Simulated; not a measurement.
# As4Se6, r2SCAN: a self-consistent calculation at fixed positions

Program: an electronic-structure code (development build), plane waves with its own PAW datasets. The cell is a slab in vacuum. It was generated, and needn't be a real material.

## Input

Lengths are in Å, energies in eV and positions fractional. Keys for the starting density, mixing and convergence are left out.

```yaml
crystal:
  lattice:
    - [3.707691, 0.0, 0.0]
    - [1.867326, 6.537481, 0.0]
    - [0.0, 0.0, 19.621888]
  atoms:
    - { symbol: As, position: [0.741132, 0.464493, 0.209949] }
    - { symbol: As, position: [0.159427, 0.674158, 0.356937] }
    - { symbol: As, position: [0.349945, 0.268922, 0.084781] }
    - { symbol: As, position: [0.627501, 0.76037, 0.031244] }
    - { symbol: Se, position: [0.006774, 0.105199, 0.152202] }
    - { symbol: Se, position: [0.987147, 0.025815, 0.416462] }
    - { symbol: Se, position: [0.128836, 0.624159, 0.130969] }
    - { symbol: Se, position: [0.72577, 0.548191, 0.452157] }
    - { symbol: Se, position: [0.602452, 0.803784, 0.257381] }
    - { symbol: Se, position: [0.278532, 0.355101, 0.303776] }
kpoints:
  mp_grid: { grid: [5, 3, 1], shift: [0.0, 0.5, 0.0] }
magnetization:
  spin_polarized: false
scf:
  occupations: { method: gaussian, width: 0.218 }
  lower_state_search: "off"
hamiltonian:
  pseudopotentials: { kind: paw }
  xc: r2scan
basis:
  ecutwfc: 500
```

## Result

- Free energy: -52322.1101 eV per cell, -5232.2110 eV per atom (its zero depends on the PAW datasets)
- Energy extrapolated to zero smearing: -52322.0213 eV per cell
- Valence electrons: 156
- k-points at the start of the run: 8
- Spin: not polarised

Electrons near each atom are the smooth valence density's integral over a sphere (radii in Å: As 1.40, Se 1.40). The spheres may overlap, only waves up to 11 Å⁻¹ are summed, and the values aren't ionic charges.

| Atom | Electrons |
|---|---|
| As 1 | 14.06 |
| As 2 | 13.89 |
| As 3 | 13.91 |
| As 4 | 13.58 |
| Se 5 | 15.02 |
| Se 6 | 14.65 |
| Se 7 | 15.02 |
| Se 8 | 14.69 |
| Se 9 | 14.99 |
| Se 10 | 14.97 |

Long-wave Fourier components of the smooth valence density, as its integral over the cell times exp(-iG·r), in electrons:

| h k l | d, Å | Re | Im |
|---|---|---|---|
| 0 0 1 | 19.622 | 6.80 | -104 |
| 0 0 2 | 9.811 | -8.76 | -7.65 |
| 0 0 3 | 6.541 | -6.11 | -33.8 |
| 0 1 0 | 6.537 | -22.4 | 14.6 |
| 0 1 1 | 6.202 | 8.54 | 13.0 |
| 0 1 -1 | 6.202 | -2.41 | -20.2 |
| 0 1 2 | 5.440 | -4.40 | 5.84 |
| 0 1 -2 | 5.440 | 19.2 | 5.22 |
| 0 0 4 | 4.905 | -11.8 | 4.74 |
| 0 1 3 | 4.624 | 1.64 | 7.70 |
| 0 1 -3 | 4.624 | 3.75 | 18.5 |
| 0 0 5 | 3.924 | -1.79 | -13.9 |
| 0 1 4 | 3.924 | -7.53 | 17.3 |
| 0 1 -4 | 3.924 | -6.50 | 8.46 |

This state isn't known to be the ground state.
